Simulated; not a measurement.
# SmTe, PBE: a self-consistent calculation at fixed positions

Program: an electronic-structure code (development build), plane waves with its own PAW datasets. The cell is a known structure type with other elements put in, at an estimated volume. It was generated, and needn't be a real material.

## Input

Lengths are in Å, energies in eV and positions fractional. Keys for the starting density, mixing and convergence are left out.

```yaml
crystal:
  lattice:
    - [0.0, 3.222196, 3.222196]
    - [3.222196, 0.0, 3.222196]
    - [3.222196, 3.222196, 0.0]
  atoms:
    - { symbol: Sm, position: [0.0, 0.0, 0.0] }
    - { symbol: Te, position: [0.5, 0.5, 0.5] }
kpoints:
  mp_grid: { grid: [5, 5, 5], shift: [0.0, 0.0, 0.0] }
magnetization:
  spin_polarized: false
scf:
  occupations: { method: fermi_dirac }
  lower_state_search: "off"
hamiltonian:
  pseudopotentials: { kind: paw }
  xc: pbe
basis:
  ecutwfc: 420
```

## Result

- Free energy: -15223.1386 eV per cell, -7611.5693 eV per atom (its zero depends on the PAW datasets)
- Energy extrapolated to zero smearing: -15222.7065 eV per cell
- Valence electrons: 32
- k-points at the start of the run: 10
- Spin: not polarised

Electrons near each atom are the smooth valence density's integral over a sphere (radii in Å: Sm 1.40, Te 1.40). The spheres may overlap, only waves up to 11 Å⁻¹ are summed, and the values aren't ionic charges.

| Atom | Electrons |
|---|---|
| Sm 1 | 13.67 |
| Te 2 | 14.23 |

Long-wave Fourier components of the smooth valence density, as its integral over the cell times exp(-iG·r), in electrons:

| h k l | d, Å | Re | Im |
|---|---|---|---|
| 0 0 1 | 3.721 | -0.75 | 0.00 |
| 0 1 0 | 3.721 | -0.75 | 0.00 |
| 1 0 0 | 3.721 | -0.75 | 0.00 |
| 1 1 1 | 3.721 | -0.75 | 0.00 |
| 0 1 1 | 3.222 | 19.2 | 0.00 |
| 1 0 1 | 3.222 | 19.2 | 0.00 |
| 1 1 0 | 3.222 | 19.2 | 0.00 |
| 1 2 1 | 2.278 | 13.4 | 0.00 |
| 2 1 1 | 2.278 | 13.4 | 0.00 |
| 0 1 -1 | 2.278 | 13.4 | 0.00 |
| 1 0 -1 | 2.278 | 13.4 | 0.00 |
| 1 1 2 | 2.278 | 13.4 | 0.00 |
| 1 -1 0 | 2.278 | 13.4 | 0.00 |
| 0 1 2 | 1.943 | -0.76 | 0.00 |

This state isn't known to be the ground state.
